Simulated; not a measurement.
# Cu5Er, PBE +U: a self-consistent calculation at fixed positions

Program: an electronic-structure code (development build), plane waves with its own PAW datasets. The cell matches entry 1524136 of the Crystallography Open Database, at 1.007 times its volume per atom.

## Input

Lengths are in Å, energies in eV and positions fractional. Keys for the starting density, mixing and convergence are left out.

```yaml
crystal:
  lattice:
    - [0.0, 3.50957824, 3.50957824]
    - [3.50957824, 0.0, 3.50957824]
    - [3.50957824, 3.50957824, 0.0]
  atoms:
    - { symbol: Cu, position: [0.625, 0.625, 0.625], spin: 1.0 }
    - { symbol: Cu, position: [0.125, 0.625, 0.625], spin: -1.0 }
    - { symbol: Cu, position: [0.625, 0.625, 0.125], spin: 1.0 }
    - { symbol: Cu, position: [0.625, 0.125, 0.625], spin: -1.0 }
    - { symbol: Cu, position: [0.25, 0.25, 0.25], spin: 1.0 }
    - { symbol: Er, position: [0.0, 0.0, 0.0], spin: -3.0 }
kpoints:
  mp_grid: { grid: [5, 5, 5], shift: [0.0, 0.0, 0.0] }
magnetization:
  spin_polarized: true
scf:
  occupations: { method: gaussian, width: 0.0644 }
hamiltonian:
  pseudopotentials: { kind: paw }
  xc: pbe
  hubbard:
    projectors: all-electron-ortho-atomic
    sites:
      - { species: Cu, l: d, u_eff: 2.21 }
      - { species: Er, l: f, u_eff: 2.2 }
basis:
  ecutwfc: 420
```

## Result

- Free energy: -45212.2425 eV per cell, -7535.3737 eV per atom (its zero depends on the PAW datasets)
- Energy extrapolated to zero smearing: -45212.2313 eV per cell
- Valence electrons: 117
- k-points at the start of the run: 63 (the crystal's symmetry wasn't imposed)
- Spin: collinear
- Total spin moment of the cell: about -2.8 μB

Electrons near each atom are the smooth valence density's integral over a sphere (radii in Å: Cu 1.40, Er 1.40). The spheres may overlap, only waves up to 11 Å⁻¹ are summed, and the values aren't ionic charges. The spin moments are the program's own, from other spheres that don't overlap.

| Atom | Electrons | Spin moment, μB |
|---|---|---|
| Cu 1 | 18.78 | 0.01 |
| Cu 2 | 18.78 | -0.01 |
| Cu 3 | 18.79 | 0.00 |
| Cu 4 | 18.79 | 0.00 |
| Cu 5 | 18.18 | 0.00 |
| Er 6 | 19.78 | -2.76 |

Long-wave Fourier components of the smooth valence density, as its integral over the cell times exp(-iG·r), in electrons:

| h k l | d, Å | Re | Im |
|---|---|---|---|
| 0 0 1 | 4.053 | -6.04 | 6.74 |
| 0 1 0 | 4.053 | -6.04 | 6.74 |
| 1 0 0 | 4.053 | -6.04 | 6.73 |
| 1 1 1 | 4.053 | -6.05 | -6.74 |
| 0 1 1 | 3.510 | 0.25 | 0.00 |
| 1 0 1 | 3.510 | 0.25 | 0.00 |
| 1 1 0 | 3.510 | 0.25 | 0.00 |
| 1 2 1 | 2.482 | 25.7 | 0.00 |
| 2 1 1 | 2.482 | 25.7 | 0.00 |
| 0 1 -1 | 2.482 | 25.7 | 0.00 |
| 1 0 -1 | 2.482 | 25.7 | 0.00 |
| 1 1 2 | 2.482 | 25.7 | 0.00 |
| 1 -1 0 | 2.482 | 25.7 | 0.00 |
| 0 1 2 | 2.116 | 27.6 | 28.6 |

This state isn't known to be the ground state. An open f shell has many self-consistent states, and a run often ends in a higher one.
